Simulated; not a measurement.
# F6Rb2NaCr, r2SCAN: a self-consistent calculation at fixed positions

Program: an electronic-structure code (development build), plane waves with its own PAW datasets. The cell is a known structure type with other elements put in, at an estimated volume. It was generated, and needn't be a real material.

## Input

Lengths are in Å, energies in eV and positions fractional. Keys for the starting density, mixing and convergence are left out.

```yaml
crystal:
  lattice:
    - [0.0, 4.315304, 4.315304]
    - [4.315304, 0.0, 4.315304]
    - [4.315304, 4.315304, 0.0]
  atoms:
    - { symbol: F, position: [0.78, 0.22, 0.22] }
    - { symbol: F, position: [0.22, 0.78, 0.22] }
    - { symbol: F, position: [0.22, 0.78, 0.78] }
    - { symbol: F, position: [0.78, 0.22, 0.78] }
    - { symbol: F, position: [0.22, 0.22, 0.78] }
    - { symbol: F, position: [0.78, 0.78, 0.22] }
    - { symbol: Rb, position: [0.25, 0.25, 0.25] }
    - { symbol: Rb, position: [0.75, 0.75, 0.75] }
    - { symbol: Na, position: [0.5, 0.5, 0.5] }
    - { symbol: Cr, position: [0.0, 0.0, 0.0] }
kpoints:
  mp_grid: { grid: [4, 4, 4], shift: [0.0, 0.0, 0.0] }
magnetization:
  spin_polarized: false
scf:
  occupations: { method: methfessel_paxton, width: 0.0175 }
  lower_state_search: "off"
hamiltonian:
  pseudopotentials: { kind: paw }
  xc: r2scan
basis:
  ecutwfc: 500
```

## Result

- Free energy: -16296.6552 eV per cell, -1629.6655 eV per atom (its zero depends on the PAW datasets)
- Energy extrapolated to zero smearing: -16296.6550 eV per cell
- Valence electrons: 83
- k-points at the start of the run: 8
- Spin: not polarised

Electrons near each atom are the smooth valence density's integral over a sphere (radii in Å: F 0.96, Rb 1.40, Na 1.40, Cr 1.40). The spheres may overlap, only waves up to 11 Å⁻¹ are summed, and the values aren't ionic charges.

| Atom | Electrons |
|---|---|
| F 1 | 6.75 |
| F 2 | 6.75 |
| F 3 | 6.75 |
| F 4 | 6.75 |
| F 5 | 6.75 |
| F 6 | 6.75 |
| Rb 7 | 7.45 |
| Rb 8 | 7.45 |
| Na 9 | 8.24 |
| Cr 10 | 14.48 |

Long-wave Fourier components of the smooth valence density, as its integral over the cell times exp(-iG·r), in electrons:

| h k l | d, Å | Re | Im |
|---|---|---|---|
| 0 0 1 | 4.983 | 11.2 | 0.00 |
| 0 1 0 | 4.983 | 11.2 | 0.00 |
| 1 0 0 | 4.983 | 11.2 | 0.00 |
| 1 1 1 | 4.983 | 11.2 | 0.00 |
| 0 1 1 | 4.315 | 20.2 | 0.00 |
| 1 0 1 | 4.315 | 20.2 | 0.00 |
| 1 1 0 | 4.315 | 20.2 | 0.00 |
| 1 2 1 | 3.051 | 14.9 | 0.00 |
| 2 1 1 | 3.051 | 14.9 | 0.00 |
| 0 1 -1 | 3.051 | 14.9 | 0.00 |
| 1 0 -1 | 3.051 | 14.9 | 0.00 |
| 1 1 2 | 3.051 | 14.9 | 0.00 |
| 1 -1 0 | 3.051 | 14.9 | 0.00 |
| 0 1 2 | 2.602 | 0.47 | 0.00 |

This state isn't known to be the ground state.
